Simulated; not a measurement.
# Pb4Mg4Ba2, r2SCAN: a self-consistent calculation at fixed positions

Program: an electronic-structure code (development build), plane waves with its own PAW datasets. The cell is strained, with displaced atoms. It was generated, and needn't be a real material.

## Input

Lengths are in Å, energies in eV and positions fractional. Keys for the starting density, mixing and convergence are left out.

```yaml
crystal:
  lattice:
    - [4.971541, 0.061284, 0.085382]
    - [0.061284, 4.730123, 0.039982]
    - [0.206795, 0.096836, 12.246097]
  atoms:
    - { symbol: Pb, position: [0.988026, 0.480389, 0.866965] }
    - { symbol: Pb, position: [0.506186, 0.969553, 0.125493] }
    - { symbol: Mg, position: [0.987894, 0.024415, 0.988484] }
    - { symbol: Mg, position: [0.45481, 0.530602, 0.009859] }
    - { symbol: Mg, position: [0.969447, 0.516528, 0.63226] }
    - { symbol: Mg, position: [0.448168, 0.978606, 0.369201] }
    - { symbol: Ba, position: [0.028488, 0.503316, 0.25034] }
    - { symbol: Ba, position: [0.512796, 0.990818, 0.739609] }
    - { symbol: Pb, position: [0.021825, 0.997635, 0.49284] }
    - { symbol: Pb, position: [0.512488, 0.50686, 0.512442] }
kpoints:
  mp_grid: { grid: [4, 4, 2], shift: [0.0, 0.0, 0.0] }
magnetization:
  spin_polarized: false
scf:
  occupations: { method: fermi_dirac }
  lower_state_search: "off"
hamiltonian:
  pseudopotentials: { kind: paw }
  xc: r2scan
basis:
  ecutwfc: 500
```

## Result

- Free energy: -67321.7448 eV per cell, -6732.1745 eV per atom (its zero depends on the PAW datasets)
- Energy extrapolated to zero smearing: -67321.7130 eV per cell
- Valence electrons: 116
- k-points at the start of the run: 20
- Spin: not polarised

Electrons near each atom are the smooth valence density's integral over a sphere (radii in Å: Pb 1.40, Mg 1.40, Ba 1.40). The spheres may overlap, only waves up to 11 Å⁻¹ are summed, and the values aren't ionic charges.

| Atom | Electrons |
|---|---|
| Pb 1 | 12.27 |
| Pb 2 | 12.29 |
| Mg 3 | 8.95 |
| Mg 4 | 8.97 |
| Mg 5 | 9.01 |
| Mg 6 | 9.02 |
| Ba 7 | 7.35 |
| Ba 8 | 7.36 |
| Pb 9 | 12.21 |
| Pb 10 | 12.19 |

Long-wave Fourier components of the smooth valence density, as its integral over the cell times exp(-iG·r), in electrons:

| h k l | d, Å | Re | Im |
|---|---|---|---|
| 0 0 1 | 12.240 | -2.70 | 1.03 |
| 0 0 2 | 6.120 | 23.8 | -1.57 |
| 1 0 0 | 4.968 | 0.42 | -2.85 |
| 0 1 0 | 4.729 | -0.09 | 4.14 |
| 1 0 1 | 4.659 | -5.12 | 15.7 |
| 1 0 -1 | 4.550 | 5.46 | -14.7 |
| 0 1 1 | 4.434 | 2.38 | -16.7 |
| 0 1 -1 | 4.388 | -2.56 | 14.5 |
| 0 0 3 | 4.080 | -4.85 | 0.04 |
| 1 0 2 | 3.922 | 2.87 | 7.40 |
| 1 0 -2 | 3.795 | -4.30 | -10.3 |
| 0 1 2 | 3.771 | 4.30 | 1.08 |
| 0 1 -2 | 3.714 | -1.93 | -0.38 |
| 1 1 0 | 3.469 | -7.52 | -8.14 |

This state isn't known to be the ground state.
